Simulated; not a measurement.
# ReO6FeSr2, PBE +U: a self-consistent calculation at fixed positions

Program: an electronic-structure code (development build), plane waves with its own PAW datasets. The cell is a known structure type with other elements put in, at an estimated volume. It was generated, and needn't be a real material.

## Input

Lengths are in Å, energies in eV and positions fractional. Keys for the starting density, mixing and convergence are left out.

```yaml
crystal:
  lattice:
    - [0.0, 5.584888, 0.0]
    - [5.584888, 0.0, 0.0]
    - [2.792444, 2.792444, -3.971617]
  atoms:
    - { symbol: Re, position: [0.0, 0.0, 0.0] }
    - { symbol: O, position: [0.2466, 0.2466, 0.0] }
    - { symbol: O, position: [0.2466, 0.7534, 0.0] }
    - { symbol: O, position: [0.7534, 0.7534, 0.0] }
    - { symbol: O, position: [0.7534, 0.2466, 0.0] }
    - { symbol: Fe, position: [0.5, 0.5, 0.0] }
    - { symbol: O, position: [0.2471, 0.2471, 0.5058] }
    - { symbol: O, position: [0.7529, 0.7529, 0.4942] }
    - { symbol: Sr, position: [0.75, 0.25, 0.5] }
    - { symbol: Sr, position: [0.25, 0.75, 0.5] }
kpoints:
  mp_grid: { grid: [4, 4, 5], shift: [0.0, 0.0, 0.5] }
magnetization:
  spin_polarized: false
scf:
  occupations: { method: fermi_dirac }
hamiltonian:
  pseudopotentials: { kind: paw }
  xc: pbe
  hubbard:
    sites: [{ species: Fe, l: d, u_eff: 3.59 }]
    projectors: all-electron-ortho-atomic
basis:
  ecutwfc: 420
```

## Result

- Free energy: -25845.2925 eV per cell, -2584.5293 eV per atom (its zero depends on the PAW datasets)
- Energy extrapolated to zero smearing: -25845.1864 eV per cell
- Valence electrons: 87
- k-points at the start of the run: 27
- Spin: not polarised

Electrons near each atom are the smooth valence density's integral over a sphere (radii in Å: Re 1.40, O 0.95, Fe 1.40, Sr 1.40). The spheres may overlap, only waves up to 11 Å⁻¹ are summed, and the values aren't ionic charges.

| Atom | Electrons |
|---|---|
| Re 1 | 14.43 |
| O 2 | 5.72 |
| O 3 | 5.72 |
| O 4 | 5.72 |
| O 5 | 5.72 |
| Fe 6 | 16.18 |
| O 7 | 5.71 |
| O 8 | 5.71 |
| Sr 9 | 8.02 |
| Sr 10 | 8.02 |

Eigenvalues of the Hubbard occupation matrices (for one spin):

- Fe 6 3d: 0.18 0.18 0.96 0.96 0.96

Long-wave Fourier components of the smooth valence density, as the integral over the cell of the density times exp(-iG·r), in electrons:

| h k l | d, Å | Re | Im |
|---|---|---|---|
| 0 1 0 | 4.569 | -1.83 | 0.00 |
| 0 1 1 | 4.569 | -1.83 | 0.00 |
| 1 0 0 | 4.569 | -1.83 | 0.00 |
| 1 0 1 | 4.569 | -1.83 | 0.00 |
| 0 0 1 | 3.972 | 21.1 | 0.00 |
| 1 1 1 | 3.949 | 21.1 | 0.00 |
| 1 -1 0 | 3.949 | 21.1 | 0.00 |
| 1 1 0 | 2.800 | 18.2 | 0.00 |
| 1 1 2 | 2.800 | 18.2 | 0.00 |
| 1 -1 1 | 2.800 | 18.2 | 0.00 |
| 1 -1 -1 | 2.800 | 18.2 | 0.00 |
| 0 2 1 | 2.792 | 18.2 | 0.00 |
| 2 0 1 | 2.792 | 18.2 | 0.00 |
| 0 1 2 | 2.393 | -3.83 | 0.00 |

This state isn't known to be the ground state. Spin polarisation was switched off, and a magnetic state may lie much lower.
